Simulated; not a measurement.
# B2N4Li6, r2SCAN: a self-consistent calculation at fixed positions

Program: an electronic-structure code (development build), plane waves with its own PAW datasets. The cell is strained, with displaced atoms. It was generated, and needn't be a real material.

## Input

Lengths are in Å, energies in eV and positions fractional. Keys for the starting density, mixing and convergence are left out.

```yaml
crystal:
  lattice:
    - [4.778357, 0.008988, 0.012214]
    - [0.008988, 4.839934, 0.012235]
    - [0.013833, 0.013857, 5.365317]
  atoms:
    - { symbol: B, position: [0.017595, 0.993659, 0.005065] }
    - { symbol: B, position: [0.499458, 0.472058, 0.489156] }
    - { symbol: "N", position: [0.310758, 0.288193, 0.520631] }
    - { symbol: "N", position: [0.194228, 0.794825, 0.0] }
    - { symbol: "N", position: [0.71201, 0.703956, 0.513843] }
    - { symbol: "N", position: [0.796314, 0.208321, 0.006988] }
    - { symbol: Li, position: [0.982967, 0.493708, 0.228086] }
    - { symbol: Li, position: [0.993451, 0.508275, 0.752843] }
    - { symbol: Li, position: [0.500892, 0.021334, 0.25444] }
    - { symbol: Li, position: [0.499427, 0.987418, 0.767054] }
    - { symbol: Li, position: [0.005151, 0.018061, 0.497971] }
    - { symbol: Li, position: [0.512167, 0.490114, 0.989405] }
kpoints:
  mp_grid: { grid: [4, 4, 4], shift: [0.0, 0.0, 0.0] }
magnetization:
  spin_polarized: false
scf:
  occupations: { method: fermi_dirac }
  lower_state_search: "off"
hamiltonian:
  pseudopotentials: { kind: paw }
  xc: r2scan
basis:
  ecutwfc: 500
```

## Result

- Free energy: -3093.1593 eV per cell, -257.7633 eV per atom (its zero depends on the PAW datasets)
- Energy extrapolated to zero smearing: -3093.1593 eV per cell
- Valence electrons: 44
- k-points at the start of the run: 36
- Spin: not polarised

Electrons near each atom are the smooth valence density's integral over a sphere (radii in Å: B 1.15, N 1.02, Li 1.40). The spheres may overlap, only waves up to 11 Å⁻¹ are summed, and the values aren't ionic charges.

| Atom | Electrons |
|---|---|
| B 1 | 4.22 |
| B 2 | 4.10 |
| N 3 | 5.20 |
| N 4 | 5.19 |
| N 5 | 4.90 |
| N 6 | 4.99 |
| Li 7 | 3.10 |
| Li 8 | 3.13 |
| Li 9 | 3.05 |
| Li 10 | 3.11 |
| Li 11 | 2.99 |
| Li 12 | 3.04 |

Long-wave Fourier components of the smooth valence density, as its integral over the cell times exp(-iG·r), in electrons:

| h k l | d, Å | Re | Im |
|---|---|---|---|
| 0 0 1 | 5.365 | 0.58 | 0.73 |
| 0 1 0 | 4.840 | 0.05 | -0.84 |
| 1 0 0 | 4.778 | 0.07 | 0.58 |
| 0 1 1 | 3.603 | 2.61 | 0.07 |
| 0 1 -1 | 3.585 | 3.85 | 0.89 |
| 1 0 1 | 3.577 | 4.72 | -0.42 |
| 1 0 -1 | 3.559 | 3.78 | 0.40 |
| 1 1 0 | 3.407 | 0.06 | 0.16 |
| 1 -1 0 | 3.394 | 0.00 | -2.06 |
| 1 1 1 | 2.885 | 12.4 | -1.10 |
| 1 -1 1 | 2.868 | -13.2 | 0.85 |
| 1 -1 -1 | 2.868 | -12.8 | -0.81 |
| 1 1 -1 | 2.866 | 12.3 | 0.53 |
| 0 0 2 | 2.683 | 11.1 | -1.23 |

This state isn't known to be the ground state.
